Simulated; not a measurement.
# Ho4Ge8Ir4, a composed functional: a self-consistent calculation at fixed positions

Program: an electronic-structure code (development build), plane waves with its own PAW datasets. The cell matches entry 1526087 of the Crystallography Open Database, at 1.000 times its volume per atom.

## Input

Lengths are in Å, energies in eV and positions fractional. Keys for the starting density, mixing and convergence are left out.

```yaml
crystal:
  lattice:
    - [0.0, 0.0, 8.812468]
    - [4.240225, 0.0, 0.0]
    - [2.120113, 7.984924, -4.406234]
  atoms:
    - { symbol: Ho, position: [0.2543, 0.0, 0.0] }
    - { symbol: Ho, position: [0.7457, 0.0, 0.0] }
    - { symbol: Ge, position: [0.0866, 0.4134, 0.1732] }
    - { symbol: Ge, position: [0.9134, 0.5866, 0.8268] }
    - { symbol: Ge, position: [0.5768, 0.4232, 0.1536] }
    - { symbol: Ge, position: [0.4232, 0.5768, 0.8464] }
    - { symbol: Ho, position: [0.7176, 0.7824, 0.4352] }
    - { symbol: Ho, position: [0.2824, 0.2176, 0.5648] }
    - { symbol: Ge, position: [0.6371, 0.2059, 0.5882] }
    - { symbol: Ge, position: [0.0489, 0.7941, 0.4118] }
    - { symbol: Ge, position: [0.3629, 0.7941, 0.4118] }
    - { symbol: Ge, position: [0.9511, 0.2059, 0.5882] }
    - { symbol: Ir, position: [0.3761, 0.3554, 0.2892] }
    - { symbol: Ir, position: [0.0869, 0.6446, 0.7108] }
    - { symbol: Ir, position: [0.6239, 0.6446, 0.7108] }
    - { symbol: Ir, position: [0.9131, 0.3554, 0.2892] }
kpoints:
  mp_grid: { grid: [3, 5, 3], shift: [0.0, 0.5, 0.5] }
magnetization:
  spin_polarized: false
scf:
  occupations: { method: fermi_dirac, width: 0.109 }
  lower_state_search: "off"
hamiltonian:
  pseudopotentials: { kind: paw }
  xc: { exchange: { rpw86: 0.76, rpbe: 0.24 }, correlation: pbe }
basis:
  ecutwfc: 420
```

## Result

- Free energy: -128038.3137 eV per cell, -8002.3946 eV per atom (its zero depends on the PAW datasets)
- Energy extrapolated to zero smearing: -128036.7710 eV per cell
- Valence electrons: 264
- k-points at the start of the run: 16
- Spin: not polarised

Electrons near each atom are the smooth valence density's integral over a sphere (radii in Å: Ho 1.40, Ge 1.40, Ir 1.40). The spheres may overlap, only waves up to 11 Å⁻¹ are summed, and the values aren't ionic charges.

| Atom | Electrons |
|---|---|
| Ho 1 | 18.88 |
| Ho 2 | 18.88 |
| Ge 3 | 13.56 |
| Ge 4 | 13.56 |
| Ge 5 | 13.13 |
| Ge 6 | 13.13 |
| Ho 7 | 19.16 |
| Ho 8 | 19.16 |
| Ge 9 | 13.41 |
| Ge 10 | 13.41 |
| Ge 11 | 13.41 |
| Ge 12 | 13.41 |
| Ir 13 | 16.37 |
| Ir 14 | 16.37 |
| Ir 15 | 16.37 |
| Ir 16 | 16.37 |

Long-wave Fourier components of the smooth valence density, as its integral over the cell times exp(-iG·r), in electrons:

| h k l | d, Å | Re | Im |
|---|---|---|---|
| 0 0 1 | 7.985 | -29.7 | 0.00 |
| 1 0 0 | 7.716 | 2.63 | 0.00 |
| 1 0 -1 | 7.716 | 2.63 | 0.00 |
| 1 0 1 | 4.556 | -10.5 | 0.00 |
| 1 0 -2 | 4.556 | -10.5 | 0.00 |
| 2 0 -1 | 4.406 | -23.0 | 0.00 |
| 0 1 0 | 4.098 | -19.3 | 0.00 |
| 0 1 1 | 4.098 | -19.3 | 0.00 |
| 0 0 2 | 3.993 | 9.31 | 0.00 |
| 2 0 0 | 3.858 | -11.6 | 0.00 |
| 2 0 -2 | 3.858 | -11.6 | 0.00 |
| 1 1 0 | 3.821 | -13.8 | 0.00 |
| 1 -1 -1 | 3.821 | -13.8 | 0.00 |
| 1 1 -1 | 3.447 | 10.3 | 0.00 |

This state isn't known to be the ground state.
